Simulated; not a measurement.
# Ca2Cr2O4, PBE: a self-consistent calculation at fixed positions

Program: an electronic-structure code (development build), plane waves with its own PAW datasets. The cell is a known structure type with other elements put in, at an estimated volume. It was generated, and needn't be a real material.

## Input

Lengths are in Å, energies in eV and positions fractional. Keys for the starting density, mixing and convergence are left out.

```yaml
crystal:
  lattice:
    - [3.92552763, 0.0, 3.38427808]
    - [0.0, 3.92552763, 0.0]
    - [3.92552763, 0.0, -3.38427808]
  symmetry: { detect: false, time_reversal: true }
  atoms:
    - { symbol: Ca, position: [0.0, 0.5, 0.5] }
    - { symbol: Ca, position: [0.5, 0.5, 0.0] }
    - { symbol: Cr, position: [0.0, 0.0, 0.0], spin: 3.0 }
    - { symbol: Cr, position: [0.5, 0.0, 0.5], spin: 3.0 }
    - { symbol: O, position: [0.25, 0.0, 0.25] }
    - { symbol: O, position: [0.75, 0.0, 0.75] }
    - { symbol: O, position: [0.0, 0.5, 0.0] }
    - { symbol: O, position: [0.5, 0.5, 0.5] }
kpoints:
  mp_grid: { grid: [4, 5, 4], shift: [0.0, 0.5, 0.0] }
magnetization:
  spin_polarized: true
scf:
  occupations: { method: fermi_dirac }
  lower_state_search: standard
hamiltonian:
  pseudopotentials: { kind: paw }
  xc: pbe
basis:
  ecutwfc: 420
```

## Result

- Free energy: -12666.6326 eV per cell, -1583.3291 eV per atom (its zero depends on the PAW datasets)
- Energy extrapolated to zero smearing: -12666.5894 eV per cell
- Valence electrons: 72
- k-points at the start of the run: 42
- Spin: collinear
- Total spin moment of the cell: about 0.0 μB

Electrons near each atom are the smooth valence density's integral over a sphere (radii in Å: Ca 1.40, Cr 1.40, O 0.95). The spheres may overlap, only waves up to 11 Å⁻¹ are summed, and the values aren't ionic charges. The spin moments are the program's own, from other spheres that don't overlap.

| Atom | Electrons | Spin moment, μB |
|---|---|---|
| Ca 1 | 8.47 | 0.00 |
| Ca 2 | 8.47 | 0.00 |
| Cr 3 | 13.84 | 2.42 |
| Cr 4 | 13.84 | -2.42 |
| O 5 | 5.70 | 0.00 |
| O 6 | 5.70 | 0.00 |
| O 7 | 5.70 | 0.00 |
| O 8 | 5.70 | 0.00 |

Long-wave Fourier components of the smooth valence density, as its integral over the cell times exp(-iG·r), in electrons:

| h k l | d, Å | Re | Im |
|---|---|---|---|
| 1 0 1 | 3.925 | 7.92 | 0.00 |
| 0 1 0 | 3.925 | 7.95 | 0.00 |
| 1 0 -1 | 3.384 | 27.0 | 0.00 |
| 1 1 1 | 2.776 | 11.2 | 0.00 |
| 1 -1 1 | 2.776 | 11.2 | 0.00 |
| 0 0 2 | 2.563 | 26.4 | 0.00 |
| 1 1 -1 | 2.563 | 26.4 | 0.00 |
| 1 -1 -1 | 2.563 | 26.4 | 0.00 |
| 2 0 0 | 2.563 | 26.4 | 0.00 |
| 2 1 0 | 2.146 | -6.87 | 0.00 |
| 2 -1 0 | 2.146 | -6.87 | 0.00 |
| 0 1 2 | 2.146 | -6.87 | 0.00 |
| 0 1 -2 | 2.146 | -6.87 | 0.00 |
| 2 0 2 | 1.963 | 31.7 | 0.00 |

This state isn't known to be the ground state.
